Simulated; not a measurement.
# Ge3Yb3Ag3, r2SCAN: a self-consistent calculation at fixed positions

Program: an electronic-structure code (development build), plane waves with its own PAW datasets. The cell is strained, with displaced atoms. It was generated, and needn't be a real material.

## Input

Lengths are in Å, energies in eV and positions fractional. Keys for the starting density, mixing and convergence are left out.

```yaml
crystal:
  lattice:
    - [7.209941, 0.001504, 0.018991]
    - [-3.603668, 6.21879, -0.009347]
    - [0.011145, 0.000101, 4.20722]
  atoms:
    - { symbol: Ge, position: [0.004755, 0.019116, 0.01652] }
    - { symbol: Yb, position: [0.569103, 0.965223, 0.973815] }
    - { symbol: Yb, position: [0.454779, 0.446954, 0.025696] }
    - { symbol: Yb, position: [0.991543, 0.593871, 0.025657] }
    - { symbol: Ge, position: [0.333426, 0.646677, 0.500833] }
    - { symbol: Ge, position: [0.655149, 0.343775, 0.50909] }
    - { symbol: Ag, position: [0.227758, 0.989253, 0.47079] }
    - { symbol: Ag, position: [0.768383, 0.758336, 0.453818] }
    - { symbol: Ag, position: [0.987986, 0.250252, 0.540959] }
kpoints:
  mp_grid: { grid: [3, 3, 4], shift: [0.0, 0.5, 0.5] }
magnetization:
  spin_polarized: false
scf:
  occupations: { method: gaussian, width: 0.035 }
hamiltonian:
  pseudopotentials: { kind: paw }
  xc: r2scan
basis:
  ecutwfc: 500
```

## Result

- Free energy: -77142.3709 eV per cell, -8571.3745 eV per atom (its zero depends on the PAW datasets)
- Energy extrapolated to zero smearing: -77142.3682 eV per cell
- Valence electrons: 171
- k-points at the start of the run: 18
- Spin: not polarised

Electrons near each atom are the smooth valence density's integral over a sphere (radii in Å: Ge 1.40, Yb 1.40, Ag 1.40). The spheres may overlap, only waves up to 11 Å⁻¹ are summed, and the values aren't ionic charges.

| Atom | Electrons |
|---|---|
| Ge 1 | 13.05 |
| Yb 2 | 22.01 |
| Yb 3 | 22.09 |
| Yb 4 | 22.04 |
| Ge 5 | 13.10 |
| Ge 6 | 13.07 |
| Ag 7 | 18.12 |
| Ag 8 | 18.23 |
| Ag 9 | 18.12 |

Long-wave Fourier components of the smooth valence density, as its integral over the cell times exp(-iG·r), in electrons:

| h k l | d, Å | Re | Im |
|---|---|---|---|
| 1 0 0 | 6.239 | 1.89 | 4.64 |
| 1 -1 0 | 6.237 | 7.10 | -0.90 |
| 0 1 0 | 6.220 | -1.46 | 8.76 |
| 0 0 1 | 4.207 | 1.28 | -6.81 |
| 2 -1 0 | 3.605 | -4.75 | -5.28 |
| 1 1 0 | 3.595 | 3.57 | -2.29 |
| 1 -2 0 | 3.594 | -5.27 | 9.88 |
| 1 0 1 | 3.496 | -11.7 | 1.34 |
| 1 -1 1 | 3.495 | -14.7 | -7.36 |
| 0 1 1 | 3.485 | 2.28 | 9.91 |
| 0 1 -1 | 3.485 | -13.9 | 2.40 |
| 1 0 -1 | 3.481 | -9.30 | 4.30 |
| 1 -1 -1 | 3.481 | 4.11 | 9.99 |
| 2 0 0 | 3.119 | 30.6 | -1.83 |

This state isn't known to be the ground state.
